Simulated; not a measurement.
# ReGaAs2Ta2, PBEsol: a self-consistent calculation at fixed positions

Program: an electronic-structure code (development build), plane waves with its own PAW datasets. The cell is a crystal's, with a point defect. It was generated, and needn't be a real material.

## Input

Lengths are in Å, energies in eV and positions fractional. Keys for the starting density, mixing and convergence are left out.

```yaml
crystal:
  lattice:
    - [3.456374, 0.072961, 0.092713]
    - [0.072961, 3.544864, -0.05499]
    - [0.208188, -0.12348, 7.733857]
  atoms:
    - { symbol: Re, position: [0.021782, 0.964845, 0.000196] }
    - { symbol: Ga, position: [0.50523, 0.508, 0.991755] }
    - { symbol: As, position: [0.497981, 0.005689, 0.610337] }
    - { symbol: As, position: [0.007458, 0.477353, 0.392536] }
    - { symbol: Ta, position: [0.501225, 0.983391, 0.247514] }
    - { symbol: Ta, position: [0.005236, 0.50068, 0.750672] }
kpoints:
  mp_grid: { grid: [5, 5, 3], shift: [0.5, 0.5, 0.5] }
magnetization:
  spin_polarized: false
scf:
  occupations: { method: methfessel_paxton, width: 0.0484 }
  lower_state_search: "off"
hamiltonian:
  pseudopotentials: { kind: paw }
  xc: pbesol
basis:
  ecutwfc: 420
```

## Result

- Free energy: -43718.7358 eV per cell, -7286.4560 eV per atom (its zero depends on the PAW datasets)
- Energy extrapolated to zero smearing: -43718.7356 eV per cell
- Valence electrons: 84
- k-points at the start of the run: 38
- Spin: not polarised

Electrons near each atom are the smooth valence density's integral over a sphere (radii in Å: Re 1.40, Ga 1.40, As 1.40, Ta 1.40). The spheres may overlap, only waves up to 11 Å⁻¹ are summed, and the values aren't ionic charges.

| Atom | Electrons |
|---|---|
| Re 1 | 14.26 |
| Ga 2 | 13.19 |
| As 3 | 14.29 |
| As 4 | 14.29 |
| Ta 5 | 11.52 |
| Ta 6 | 11.59 |

Long-wave Fourier components of the smooth valence density, as its integral over the cell times exp(-iG·r), in electrons:

| h k l | d, Å | Re | Im |
|---|---|---|---|
| 0 0 1 | 7.722 | 4.35 | 0.81 |
| 0 0 2 | 3.861 | 8.33 | 0.76 |
| 0 1 0 | 3.541 | -0.37 | 1.54 |
| 1 0 0 | 3.450 | -0.34 | -1.83 |
| 0 1 -1 | 3.260 | -0.62 | 5.58 |
| 1 0 1 | 3.216 | -0.74 | 0.05 |
| 0 1 1 | 3.179 | -0.69 | 2.49 |
| 1 0 -1 | 3.088 | -0.99 | -0.53 |
| 0 1 -2 | 2.654 | -2.69 | 20.3 |
| 1 0 2 | 2.646 | -0.74 | 16.8 |
| 0 0 3 | 2.574 | 23.0 | 1.03 |
| 0 1 2 | 2.568 | -0.94 | -17.7 |
| 1 1 0 | 2.526 | -13.3 | -1.03 |
| 1 0 -2 | 2.506 | -1.54 | -17.3 |

This state isn't known to be the ground state.
